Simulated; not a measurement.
# Si4Ag4Sm2, PBE: a self-consistent calculation at fixed positions

Program: an electronic-structure code (development build), plane waves with its own PAW datasets. The cell is a crystal's, with a point defect. It was generated, and needn't be a real material.

## Input

Lengths are in Å, energies in eV and positions fractional. Keys for the starting density, mixing and convergence are left out.

```yaml
crystal:
  lattice:
    - [-2.143055, 1.902409, 5.373495]
    - [4.25463, 0.10841, -0.054556]
    - [0.21682, 8.385435, -0.217997]
  atoms:
    - { symbol: Si, position: [0.75698, 0.380892, 0.30091] }
    - { symbol: Ag, position: [0.765267, 0.37903, 0.811412] }
    - { symbol: Si, position: [0.242726, 0.611969, 0.188389] }
    - { symbol: Si, position: [0.237087, 0.634389, 0.701415] }
    - { symbol: Sm, position: [0.009654, 0.016771, 0.002079] }
    - { symbol: Sm, position: [0.989845, 0.985645, 0.508438] }
    - { symbol: Ag, position: [0.492761, 0.253713, 0.629219] }
    - { symbol: Ag, position: [0.498687, 0.254377, 0.115172] }
    - { symbol: Ag, position: [0.503486, 0.759473, 0.875635] }
    - { symbol: Si, position: [0.487312, 0.726864, 0.379353] }
kpoints:
  mp_grid: { grid: [4, 5, 3], shift: [0.0, 0.0, 0.5] }
magnetization:
  spin_polarized: false
scf:
  occupations: { method: methfessel_paxton, width: 0.0249 }
  lower_state_search: "off"
hamiltonian:
  pseudopotentials: { kind: paw }
  xc: pbe
basis:
  ecutwfc: 420
```

## Result

- Free energy: -49386.2088 eV per cell, -4938.6209 eV per atom (its zero depends on the PAW datasets)
- Energy extrapolated to zero smearing: -49386.2089 eV per cell
- Valence electrons: 124
- k-points at the start of the run: 31
- Spin: not polarised

Electrons near each atom are the smooth valence density's integral over a sphere (radii in Å: Si 1.40, Ag 1.40, Sm 1.40). The spheres may overlap, only waves up to 11 Å⁻¹ are summed, and the values aren't ionic charges.

| Atom | Electrons |
|---|---|
| Si 1 | 3.34 |
| Ag 2 | 18.46 |
| Si 3 | 3.43 |
| Si 4 | 3.47 |
| Sm 5 | 13.67 |
| Sm 6 | 13.64 |
| Ag 7 | 18.32 |
| Ag 8 | 18.37 |
| Ag 9 | 18.38 |
| Si 10 | 3.27 |

Long-wave Fourier components of the smooth valence density, as the integral over the cell of the density times exp(-iG·r), in electrons:

| h k l | d, Å | Re | Im |
|---|---|---|---|
| 0 0 1 | 7.940 | 17.3 | 25.4 |
| 1 0 0 | 5.394 | -24.7 | 13.1 |
| 1 0 1 | 5.322 | -22.8 | -4.52 |
| 1 -1 0 | 3.986 | 7.31 | -21.3 |
| 0 0 2 | 3.970 | 7.67 | -5.22 |
| 0 1 0 | 3.922 | 6.41 | -21.9 |
| 1 0 -1 | 3.917 | 2.20 | 12.5 |
| 1 0 2 | 3.836 | 4.04 | 3.12 |
| 0 1 1 | 3.778 | -3.21 | -4.42 |
| 1 -1 1 | 3.659 | -4.71 | -2.99 |
| 1 -1 -1 | 3.473 | -4.03 | 14.2 |
| 0 1 -1 | 3.303 | -2.65 | 9.61 |
| 0 1 2 | 3.060 | -5.73 | -1.01 |
| 1 -1 2 | 2.909 | -6.03 | -3.99 |

This state isn't known to be the ground state. Spin polarisation was switched off, and a magnetic state may lie much lower.
